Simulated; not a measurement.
# YCl6LiRb2, LDA: a self-consistent calculation at fixed positions

Program: an electronic-structure code (development build), plane waves with its own PAW datasets. The cell is a known structure type with other elements put in, at an estimated volume. It was generated, and needn't be a real material.

## Input

Lengths are in Å, energies in eV and positions fractional. Keys for the starting density, mixing and convergence are left out.

```yaml
crystal:
  lattice:
    - [0.0, 5.236562, 5.236562]
    - [5.236562, 0.0, 5.236562]
    - [5.236562, 5.236562, 0.0]
  atoms:
    - { symbol: "Y", position: [0.0, 0.0, 0.0] }
    - { symbol: Cl, position: [0.74954, 0.25046, 0.25046] }
    - { symbol: Cl, position: [0.25046, 0.74954, 0.25046] }
    - { symbol: Cl, position: [0.25046, 0.74954, 0.74954] }
    - { symbol: Cl, position: [0.74954, 0.25046, 0.74954] }
    - { symbol: Cl, position: [0.25046, 0.25046, 0.74954] }
    - { symbol: Cl, position: [0.74954, 0.74954, 0.25046] }
    - { symbol: Li, position: [0.5, 0.5, 0.5] }
    - { symbol: Rb, position: [0.25, 0.25, 0.25] }
    - { symbol: Rb, position: [0.75, 0.75, 0.75] }
kpoints:
  mp_grid: { grid: [3, 3, 3], shift: [0.0, 0.0, 0.0] }
magnetization:
  spin_polarized: false
scf:
  occupations: { method: fermi_dirac, width: 0.0161 }
  lower_state_search: "off"
hamiltonian:
  pseudopotentials: { kind: paw }
  xc: lda
basis:
  ecutwfc: 420
```

## Result

- Free energy: -16574.0779 eV per cell, -1657.4078 eV per atom (its zero depends on the PAW datasets)
- Energy extrapolated to zero smearing: -16574.0779 eV per cell
- Valence electrons: 74
- k-points at the start of the run: 4
- Spin: not polarised

Electrons near each atom are the smooth valence density's integral over a sphere (radii in Å: Y 1.40, Cl 1.28, Li 1.40, Rb 1.40). The spheres may overlap, only waves up to 11 Å⁻¹ are summed, and the values aren't ionic charges.

| Atom | Electrons |
|---|---|
| Y 1 | 8.87 |
| Cl 2 | 6.20 |
| Cl 3 | 6.20 |
| Cl 4 | 6.20 |
| Cl 5 | 6.20 |
| Cl 6 | 6.20 |
| Cl 7 | 6.20 |
| Li 8 | 2.54 |
| Rb 9 | 7.41 |
| Rb 10 | 7.41 |

Long-wave Fourier components of the smooth valence density, as its integral over the cell times exp(-iG·r), in electrons:

| h k l | d, Å | Re | Im |
|---|---|---|---|
| 0 0 1 | 6.047 | 6.11 | 0.00 |
| 0 1 0 | 6.047 | 6.11 | 0.00 |
| 1 0 0 | 6.047 | 6.11 | 0.00 |
| 1 1 1 | 6.047 | 6.11 | 0.00 |
| 0 1 1 | 5.237 | 8.47 | 0.00 |
| 1 0 1 | 5.237 | 8.47 | 0.00 |
| 1 1 0 | 5.237 | 8.47 | 0.00 |
| 0 1 -1 | 3.703 | 9.72 | 0.00 |
| 1 0 -1 | 3.703 | 9.72 | 0.00 |
| 1 1 2 | 3.703 | 9.72 | 0.00 |
| 1 2 1 | 3.703 | 9.72 | 0.00 |
| 1 -1 0 | 3.703 | 9.72 | 0.00 |
| 2 1 1 | 3.703 | 9.72 | 0.00 |
| 0 1 2 | 3.158 | 3.68 | 0.00 |

This state isn't known to be the ground state.
